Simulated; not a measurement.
# Rb2Bi2, a composed functional: a self-consistent calculation at fixed positions

Program: an electronic-structure code (development build), plane waves with its own PAW datasets. The cell matches entry 1533197 of the Crystallography Open Database, at 0.991 times its volume per atom.

## Input

Lengths are in Å, energies in eV and positions fractional. Keys for the starting density, mixing and convergence are left out.

```yaml
crystal:
  lattice:
    - [11.19925093, 0.0, 0.0]
    - [0.0, 7.61469318, 0.0]
    - [0.0, 0.0, 6.49426968]
  atoms:
    - { symbol: Rb, position: [0.0, 0.5, 0.683] }
    - { symbol: Rb, position: [0.5, 0.0, 0.317] }
    - { symbol: Bi, position: [0.0, 0.0, 0.068] }
    - { symbol: Bi, position: [0.5, 0.5, 0.932] }
kpoints:
  mp_grid: { grid: [2, 3, 3], shift: [0.0, 0.0, 0.5] }
magnetization:
  spin_polarized: false
scf:
  occupations: { method: fermi_dirac }
hamiltonian:
  pseudopotentials: { kind: paw }
  xc: { exchange: r2scan, correlation: pbesol }
basis:
  ecutwfc: 500
```

## Result

- Free energy: -31416.8064 eV per cell, -7854.2016 eV per atom (its zero depends on the PAW datasets)
- Energy extrapolated to zero smearing: -31416.5250 eV per cell
- Valence electrons: 48
- k-points at the start of the run: 8
- Spin: not polarised

Electrons near each atom are the smooth valence density's integral over a sphere (radii in Å: Rb 1.40, Bi 1.40). The spheres may overlap, only waves up to 11 Å⁻¹ are summed, and the values aren't ionic charges.

| Atom | Electrons |
|---|---|
| Rb 1 | 7.43 |
| Rb 2 | 7.43 |
| Bi 3 | 12.69 |
| Bi 4 | 12.69 |

Long-wave Fourier components of the smooth valence density, as its integral over the cell times exp(-iG·r), in electrons:

| h k l | d, Å | Re | Im |
|---|---|---|---|
| 0 0 1 | 6.494 | 18.0 | 0.00 |
| 1 1 0 | 6.297 | 11.7 | 0.00 |
| 1 -1 0 | 6.297 | 11.7 | 0.00 |
| 1 0 1 | 5.618 | 0.00 | 2.07 |
| 1 0 -1 | 5.618 | 0.00 | -2.07 |
| 2 0 0 | 5.600 | 38.3 | 0.00 |
| 0 1 1 | 4.941 | 0.00 | -21.0 |
| 0 1 -1 | 4.941 | 0.00 | 21.0 |
| 1 1 1 | 4.521 | 24.8 | 0.00 |
| 1 1 -1 | 4.521 | 24.8 | 0.00 |
| 1 -1 1 | 4.521 | 24.8 | 0.00 |
| 1 -1 -1 | 4.521 | 24.8 | 0.00 |
| 2 0 1 | 4.241 | 14.6 | 0.00 |
| 2 0 -1 | 4.241 | 14.6 | 0.00 |

This state isn't known to be the ground state.
